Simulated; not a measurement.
# AsNiTb, PBE: a self-consistent calculation at fixed positions

Program: an electronic-structure code (development build), plane waves with its own PAW datasets. The cell is disordered. It was generated, and needn't be a real material.

## Input

Lengths are in Å, energies in eV and positions fractional. Keys for the starting density, mixing and convergence are left out.

```yaml
crystal:
  lattice:
    - [3.876633, -0.226395, -0.361338]
    - [-0.2269, 4.12378, 0.000731]
    - [-0.129855, 0.416109, 4.061022]
  atoms:
    - { symbol: As, position: [0.301498, 0.903854, 0.711844] }
    - { symbol: Ni, position: [0.750712, 0.573621, 0.664545] }
    - { symbol: Tb, position: [0.243233, 0.35171, 0.168312] }
kpoints:
  mp_grid: { grid: [5, 5, 5], shift: [0.5, 0.5, 0.0] }
magnetization:
  spin_polarized: false
scf:
  occupations: { method: fermi_dirac }
  lower_state_search: "off"
hamiltonian:
  pseudopotentials: { kind: paw }
  xc: pbe
basis:
  ecutwfc: 420
```

## Result

- Free energy: -20635.8797 eV per cell, -6878.6266 eV per atom (its zero depends on the PAW datasets)
- Energy extrapolated to zero smearing: -20635.4736 eV per cell
- Valence electrons: 52
- k-points at the start of the run: 63
- Spin: not polarised

Electrons near each atom are the smooth valence density's integral over a sphere (radii in Å: As 1.40, Ni 1.38, Tb 1.40). The spheres may overlap, only waves up to 11 Å⁻¹ are summed, and the values aren't ionic charges.

| Atom | Electrons |
|---|---|
| As 1 | 14.25 |
| Ni 2 | 17.57 |
| Tb 3 | 16.96 |

Long-wave Fourier components of the smooth valence density, as its integral over the cell times exp(-iG·r), in electrons:

| h k l | d, Å | Re | Im |
|---|---|---|---|
| 0 1 0 | 4.087 | -12.3 | 2.30 |
| 0 0 1 | 4.033 | -3.74 | 12.5 |
| 1 0 0 | 3.848 | -3.07 | -9.69 |
| 0 1 1 | 3.010 | -18.1 | -5.41 |
| 1 0 -1 | 2.966 | 13.5 | -6.91 |
| 1 -1 0 | 2.954 | 6.98 | -10.9 |
| 0 1 -1 | 2.749 | 18.6 | -11.6 |
| 1 1 0 | 2.671 | -12.0 | -14.4 |
| 1 0 1 | 2.631 | -10.7 | -12.7 |
| 1 -1 -1 | 2.584 | -17.8 | 19.4 |
| 1 1 -1 | 2.252 | -22.1 | 5.34 |
| 1 -1 1 | 2.223 | 20.4 | 1.30 |
| 1 1 1 | 2.203 | 18.8 | 13.4 |
| 0 2 0 | 2.043 | 6.73 | 5.88 |

This state isn't known to be the ground state.
